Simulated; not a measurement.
# S4Rb4Mn2, PBEsol: a self-consistent calculation at fixed positions

Program: an electronic-structure code (development build), plane waves with its own PAW datasets. The cell is strained, with displaced atoms. It was generated, and needn't be a real material.

## Input

Lengths are in Å, energies in eV and positions fractional. Keys for the starting density, mixing and convergence are left out.

```yaml
crystal:
  lattice:
    - [-0.018793, 0.008605, 6.375445]
    - [7.178612, 0.007012, -0.021253]
    - [3.605173, 6.66578, -3.189367]
  atoms:
    - { symbol: S, position: [0.907804, 0.289819, 0.801896] }
    - { symbol: S, position: [0.102838, 0.709825, 0.216917] }
    - { symbol: S, position: [0.591701, 0.088203, 0.181835] }
    - { symbol: S, position: [0.394437, 0.915779, 0.793307] }
    - { symbol: Rb, position: [0.180196, 0.195798, 0.303059] }
    - { symbol: Rb, position: [0.830591, 0.816462, 0.702183] }
    - { symbol: Rb, position: [0.363891, 0.506165, 0.692585] }
    - { symbol: Rb, position: [0.656865, 0.49106, 0.313009] }
    - { symbol: Mn, position: [0.260906, 0.987962, 0.986224] }
    - { symbol: Mn, position: [0.767144, 0.008181, 0.004627] }
kpoints:
  mp_grid: { grid: [3, 3, 3], shift: [0.5, 0.0, 0.0] }
magnetization:
  spin_polarized: false
scf:
  occupations: { method: fermi_dirac }
  lower_state_search: "off"
hamiltonian:
  pseudopotentials: { kind: paw }
  xc: pbesol
basis:
  ecutwfc: 420
```

## Result

- Free energy: -24149.9902 eV per cell, -2414.9990 eV per atom (its zero depends on the PAW datasets)
- Energy extrapolated to zero smearing: -24149.7682 eV per cell
- Valence electrons: 90
- k-points at the start of the run: 14
- Spin: not polarised

Electrons near each atom are the smooth valence density's integral over a sphere (radii in Å: S 1.32, Rb 1.40, Mn 1.40). The spheres may overlap, only waves up to 11 Å⁻¹ are summed, and the values aren't ionic charges.

| Atom | Electrons |
|---|---|
| S 1 | 5.23 |
| S 2 | 5.22 |
| S 3 | 5.26 |
| S 4 | 5.27 |
| Rb 5 | 7.46 |
| Rb 6 | 7.46 |
| Rb 7 | 7.47 |
| Rb 8 | 7.46 |
| Mn 9 | 14.26 |
| Mn 10 | 14.24 |

Long-wave Fourier components of the smooth valence density, as its integral over the cell times exp(-iG·r), in electrons:

| h k l | d, Å | Re | Im |
|---|---|---|---|
| 0 0 1 | 6.667 | 23.8 | 1.08 |
| 0 1 1 | 6.326 | 24.3 | 1.20 |
| 0 1 0 | 6.316 | 24.3 | -0.10 |
| 1 0 0 | 5.758 | -1.49 | -0.36 |
| 1 0 -1 | 5.746 | 1.08 | 0.80 |
| 1 -1 -1 | 4.781 | -0.50 | 0.01 |
| 1 1 0 | 4.753 | 1.53 | -0.22 |
| 1 -1 0 | 3.886 | 2.70 | -0.51 |
| 1 -1 -2 | 3.884 | -9.71 | 0.76 |
| 1 1 1 | 3.876 | 0.41 | 1.03 |
| 1 1 -1 | 3.864 | 2.12 | -0.64 |
| 0 1 2 | 3.782 | 31.4 | -0.45 |
| 0 1 -1 | 3.776 | 34.0 | -1.43 |
| 1 0 1 | 3.651 | 0.96 | 0.02 |

This state isn't known to be the ground state.
